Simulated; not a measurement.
# Au4Rb4I12, r2SCAN: a self-consistent calculation at fixed positions

Program: an electronic-structure code (development build), plane waves with its own PAW datasets. The cell is strained, with displaced atoms. It was generated, and needn't be a real material.

## Input

Lengths are in Å, energies in eV and positions fractional. Keys for the starting density, mixing and convergence are left out.

```yaml
crystal:
  lattice:
    - [-5.132159, 3.732854, 5.88399]
    - [3.308645, -3.790806, 5.992102]
    - [8.666423, 7.771835, 0.068105]
  atoms:
    - { symbol: Au, position: [0.974847, 0.960529, 0.005694] }
    - { symbol: Au, position: [0.488624, 0.4941, 0.472908] }
    - { symbol: Au, position: [0.995031, 0.996572, 0.517723] }
    - { symbol: Au, position: [0.496265, 0.490123, 0.990471] }
    - { symbol: Rb, position: [0.493179, 0.982868, 0.247641] }
    - { symbol: Rb, position: [0.977768, 0.485596, 0.71785] }
    - { symbol: Rb, position: [0.987545, 0.50834, 0.245961] }
    - { symbol: Rb, position: [0.526787, 0.024722, 0.760832] }
    - { symbol: I, position: [0.072655, 0.012652, 0.225114] }
    - { symbol: I, position: [0.532215, 0.514728, 0.719924] }
    - { symbol: I, position: [0.189416, 0.705772, 0.976846] }
    - { symbol: I, position: [0.668165, 0.198507, 0.51066] }
    - { symbol: I, position: [0.461099, 0.480294, 0.269766] }
    - { symbol: I, position: [0.95213, 0.981454, 0.756355] }
    - { symbol: I, position: [0.291952, 0.763092, 0.487498] }
    - { symbol: I, position: [0.801359, 0.279843, 0.985514] }
    - { symbol: I, position: [0.183716, 0.218209, 0.540279] }
    - { symbol: I, position: [0.657218, 0.767571, 0.041016] }
    - { symbol: I, position: [0.32757, 0.226005, 0.976681] }
    - { symbol: I, position: [0.816045, 0.765844, 0.470033] }
kpoints:
  mp_grid: { grid: [2, 3, 2], shift: [0.0, 0.5, 0.0] }
magnetization:
  spin_polarized: false
scf:
  occupations: { method: fermi_dirac }
  lower_state_search: "off"
hamiltonian:
  pseudopotentials: { kind: paw }
  xc: r2scan
basis:
  ecutwfc: 500
```

## Result

- Free energy: -156115.8091 eV per cell, -7805.7905 eV per atom (its zero depends on the PAW datasets)
- Energy extrapolated to zero smearing: -156115.7851 eV per cell
- Valence electrons: 316
- k-points at the start of the run: 8
- Spin: not polarised

Electrons near each atom are the smooth valence density's integral over a sphere (radii in Å: Au 1.40, Rb 1.40, I 1.40). The spheres may overlap, only waves up to 11 Å⁻¹ are summed, and the values aren't ionic charges.

| Atom | Electrons |
|---|---|
| Au 1 | 17.79 |
| Au 2 | 18.03 |
| Au 3 | 18.06 |
| Au 4 | 17.81 |
| Rb 5 | 7.46 |
| Rb 6 | 7.44 |
| Rb 7 | 7.44 |
| Rb 8 | 7.45 |
| I 9 | 15.13 |
| I 10 | 15.07 |
| I 11 | 15.08 |
| I 12 | 15.10 |
| I 13 | 15.27 |
| I 14 | 15.08 |
| I 15 | 15.10 |
| I 16 | 15.07 |
| I 17 | 15.23 |
| I 18 | 15.13 |
| I 19 | 15.13 |
| I 20 | 15.22 |

Long-wave Fourier components of the smooth valence density, as the integral over the cell of the density times exp(-iG·r), in electrons:

| h k l | d, Å | Re | Im |
|---|---|---|---|
| 0 0 1 | 11.510 | -2.32 | 2.16 |
| 1 0 0 | 8.541 | -6.05 | -0.54 |
| 0 1 0 | 7.810 | 7.26 | 3.10 |
| 1 0 -1 | 7.410 | 9.80 | -4.27 |
| 0 1 1 | 6.478 | 6.13 | 4.58 |
| 0 1 -1 | 6.448 | -15.3 | -1.69 |
| 1 0 1 | 6.415 | -10.1 | 8.95 |
| 1 1 0 | 5.947 | 87.2 | 14.1 |
| 0 0 2 | 5.755 | 90.8 | -2.35 |
| 1 -1 0 | 5.596 | 87.3 | -5.01 |
| 1 1 -1 | 5.514 | 2.38 | -3.99 |
| 1 -1 -1 | 5.247 | -3.60 | 2.03 |
| 1 0 -2 | 5.142 | -6.33 | 12.7 |
| 1 1 1 | 5.080 | -9.31 | 4.38 |

This state isn't known to be the ground state.
